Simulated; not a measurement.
# BiKS2, r2SCAN: a self-consistent calculation at fixed positions

Program: an electronic-structure code (development build), plane waves with its own PAW datasets. The cell matches entry 1559617 of the Crystallography Open Database, at 1.025 times its volume per atom.

## Input

Lengths are in Å, energies in eV and positions fractional. Keys for the starting density, mixing and convergence are left out.

```yaml
crystal:
  lattice:
    - [2.081407, 3.605098, 0.0]
    - [-2.081407, 3.605098, 0.0]
    - [0.0, -2.403398, 7.424133]
  atoms:
    - { symbol: Bi, position: [0.0, 0.0, 0.0] }
    - { symbol: K, position: [0.5, 0.5, 0.5] }
    - { symbol: S, position: [0.73773, 0.73773, 0.21319] }
    - { symbol: S, position: [0.26227, 0.26227, 0.78681] }
kpoints:
  mp_grid: { grid: [5, 5, 3], shift: [0.5, 0.5, 0.0] }
magnetization:
  spin_polarized: false
scf:
  occupations: { method: gaussian, width: 0.0188 }
  lower_state_search: "off"
hamiltonian:
  pseudopotentials: { kind: paw }
  xc: r2scan
basis:
  ecutwfc: 500
```

## Result

- Free energy: -15768.8900 eV per cell, -3942.2225 eV per atom (its zero depends on the PAW datasets)
- Energy extrapolated to zero smearing: -15768.8900 eV per cell
- Valence electrons: 36
- k-points at the start of the run: 24
- Spin: not polarised

Electrons near each atom are the smooth valence density's integral over a sphere (radii in Å: Bi 1.40, K 1.40, S 1.32). The spheres may overlap, only waves up to 11 Å⁻¹ are summed, and the values aren't ionic charges.

| Atom | Electrons |
|---|---|
| Bi 1 | 12.55 |
| K 2 | 7.84 |
| S 3 | 5.26 |
| S 4 | 5.26 |

Long-wave Fourier components of the smooth valence density, as the integral over the cell of the density times exp(-iG·r), in electrons:

| h k l | d, Å | Re | Im |
|---|---|---|---|
| 0 0 1 | 7.424 | 7.67 | 0.00 |
| 0 0 2 | 3.712 | 8.91 | 0.00 |
| 0 1 0 | 3.559 | 2.83 | 0.00 |
| 1 1 -1 | 3.559 | 2.83 | 0.00 |
| 1 0 0 | 3.559 | 2.83 | 0.00 |
| 0 1 -1 | 3.430 | 8.04 | 0.00 |
| 1 1 0 | 3.430 | 8.04 | 0.00 |
| 1 0 -1 | 3.430 | 8.04 | 0.00 |
| 1 1 -2 | 3.026 | 18.2 | 0.00 |
| 0 1 1 | 3.026 | 18.2 | 0.00 |
| 1 0 1 | 3.026 | 18.2 | 0.00 |
| 0 1 -2 | 2.802 | 0.81 | 0.00 |
| 1 1 1 | 2.802 | 0.82 | 0.00 |
| 1 0 -2 | 2.802 | 0.81 | 0.00 |

This state isn't known to be the ground state.
